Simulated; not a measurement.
# Cd4F8Ag, a composed functional: a self-consistent calculation at fixed positions

Program: an electronic-structure code (development build), plane waves with its own PAW datasets. The cell is a crystal's, with a point defect. It was generated, and needn't be a real material.

## Input

Lengths are in Å, energies in eV and positions fractional. Keys for the starting density, mixing and convergence are left out.

```yaml
crystal:
  lattice:
    - [-2.81685, 5.547188, 2.780041]
    - [2.807361, -2.798637, 5.60068]
    - [2.80363, 2.772569, -0.011169]
  atoms:
    - { symbol: Cd, position: [0.999705, 0.007072, 0.10194] }
    - { symbol: Cd, position: [0.023393, 0.483106, 0.502555] }
    - { symbol: Cd, position: [0.490831, 0.758282, 0.748856] }
    - { symbol: Cd, position: [0.479153, 0.236739, 0.305276] }
    - { symbol: F, position: [0.09419, 0.184504, 0.459586] }
    - { symbol: F, position: [0.150162, 0.710871, 0.99956] }
    - { symbol: F, position: [0.622937, 0.89385, 0.238519] }
    - { symbol: F, position: [0.659473, 0.424002, 0.678272] }
    - { symbol: F, position: [0.370774, 0.562756, 0.270225] }
    - { symbol: F, position: [0.374941, 0.071785, 0.835658] }
    - { symbol: F, position: [0.896376, 0.306689, 0.098376] }
    - { symbol: F, position: [0.876332, 0.81593, 0.527919] }
    - { symbol: Ag, position: [0.281071, 0.901607, 0.490877] }
kpoints:
  mp_grid: { grid: [3, 3, 5], shift: [0.5, 0.0, 0.5] }
magnetization:
  spin_polarized: false
scf:
  occupations: { method: fermi_dirac }
  lower_state_search: "off"
hamiltonian:
  pseudopotentials: { kind: paw }
  xc: { exchange: { rpw86: 0.81, slater: 0.19 }, correlation: pbe }
basis:
  ecutwfc: 420
```

## Result

- Free energy: -47090.4548 eV per cell, -3622.3427 eV per atom (its zero depends on the PAW datasets)
- Energy extrapolated to zero smearing: -47090.4390 eV per cell
- Valence electrons: 155
- k-points at the start of the run: 23
- Spin: not polarised

Electrons near each atom are the smooth valence density's integral over a sphere (radii in Å: Cd 1.40, F 0.96, Ag 1.40). The spheres may overlap, only waves up to 11 Å⁻¹ are summed, and the values aren't ionic charges.

| Atom | Electrons |
|---|---|
| Cd 1 | 18.84 |
| Cd 2 | 18.55 |
| Cd 3 | 18.81 |
| Cd 4 | 18.58 |
| F 5 | 6.74 |
| F 6 | 6.70 |
| F 7 | 6.70 |
| F 8 | 6.63 |
| F 9 | 6.67 |
| F 10 | 6.76 |
| F 11 | 6.66 |
| F 12 | 6.69 |
| Ag 13 | 18.55 |

Long-wave Fourier components of the smooth valence density, as its integral over the cell times exp(-iG·r), in electrons:

| h k l | d, Å | Re | Im |
|---|---|---|---|
| 0 1 0 | 6.755 | 17.1 | 8.26 |
| 1 0 0 | 6.445 | -1.46 | -22.4 |
| 1 -1 0 | 5.135 | -12.4 | -4.22 |
| 1 1 0 | 4.301 | 4.51 | -17.9 |
| 0 0 1 | 3.783 | -23.5 | -14.1 |
| 1 0 1 | 3.757 | 0.74 | -0.32 |
| 0 2 0 | 3.377 | -0.59 | 16.6 |
| 0 1 1 | 3.375 | -10.2 | -9.48 |
| 1 -1 1 | 3.358 | 10.1 | -0.34 |
| 1 -2 0 | 3.234 | 45.1 | -4.95 |
| 0 1 -1 | 3.231 | 34.6 | 6.91 |
| 2 0 0 | 3.223 | 42.1 | 7.36 |
| 1 1 1 | 3.214 | 50.2 | -0.05 |
| 2 -1 0 | 3.130 | -4.40 | 20.5 |

This state isn't known to be the ground state.
